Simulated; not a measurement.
# Tl3Y3Mg3, BLYP: a self-consistent calculation at fixed positions

Program: an electronic-structure code (development build), plane waves with its own PAW datasets. The cell is disordered. It was generated, and needn't be a real material.

## Input

Lengths are in Å, energies in eV and positions fractional. Keys for the starting density, mixing and convergence are left out.

```yaml
crystal:
  lattice:
    - [5.796424, 0.227009, 0.408898]
    - [0.221354, 6.66605, 0.518236]
    - [-0.61685, -0.645944, 5.919703]
  atoms:
    - { symbol: Tl, position: [0.339881, 0.342063, 0.076917] }
    - { symbol: Tl, position: [0.522257, 0.753501, 0.250379] }
    - { symbol: "Y", position: [0.715964, 0.538981, 0.825678] }
    - { symbol: "Y", position: [0.330764, 0.251585, 0.573707] }
    - { symbol: "Y", position: [0.814471, 0.321043, 0.322106] }
    - { symbol: Tl, position: [0.055757, 0.684603, 0.189864] }
    - { symbol: Mg, position: [0.228004, 0.957018, 0.920386] }
    - { symbol: Mg, position: [0.856697, 0.89771, 0.544185] }
    - { symbol: Mg, position: [0.715826, 0.005618, 0.963921] }
kpoints:
  mp_grid: { grid: [3, 3, 3], shift: [0.0, 0.0, 0.0] }
magnetization:
  spin_polarized: false
scf:
  occupations: { method: gaussian, width: 0.0306 }
  lower_state_search: "off"
hamiltonian:
  pseudopotentials: { kind: paw }
  xc: blyp
basis:
  ecutwfc: 420
```

## Result

- Free energy: -51776.7854 eV per cell, -5752.9762 eV per atom (its zero depends on the PAW datasets)
- Energy extrapolated to zero smearing: -51776.7836 eV per cell
- Valence electrons: 102
- k-points at the start of the run: 14
- Spin: not polarised

Electrons near each atom are the smooth valence density's integral over a sphere (radii in Å: Tl 1.40, Y 1.40, Mg 1.40). The spheres may overlap, only waves up to 11 Å⁻¹ are summed, and the values aren't ionic charges.

| Atom | Electrons |
|---|---|
| Tl 1 | 11.60 |
| Tl 2 | 11.52 |
| Y 3 | 8.95 |
| Y 4 | 8.93 |
| Y 5 | 9.02 |
| Tl 6 | 11.58 |
| Mg 7 | 9.05 |
| Mg 8 | 9.04 |
| Mg 9 | 9.07 |

Long-wave Fourier components of the smooth valence density, as the integral over the cell of the density times exp(-iG·r), in electrons:

| h k l | d, Å | Re | Im |
|---|---|---|---|
| 0 1 0 | 6.667 | 1.82 | 4.43 |
| 0 0 1 | 5.979 | 13.9 | -13.5 |
| 1 0 0 | 5.794 | -4.16 | 4.45 |
| 1 1 0 | 4.548 | -5.92 | 8.24 |
| 0 1 -1 | 4.523 | -6.54 | -6.26 |
| 0 1 1 | 4.383 | 8.05 | 13.1 |
| 1 0 -1 | 4.236 | -3.06 | -7.13 |
| 1 -1 0 | 4.217 | 11.1 | -5.74 |
| 1 0 1 | 4.090 | -7.92 | -8.10 |
| 1 1 -1 | 3.708 | -1.70 | 1.85 |
| 1 1 1 | 3.538 | 3.22 | -1.77 |
| 1 -1 -1 | 3.455 | -15.3 | -14.9 |
| 1 -1 1 | 3.438 | 4.38 | 8.63 |
| 0 2 0 | 3.333 | -4.63 | 14.2 |

This state isn't known to be the ground state.
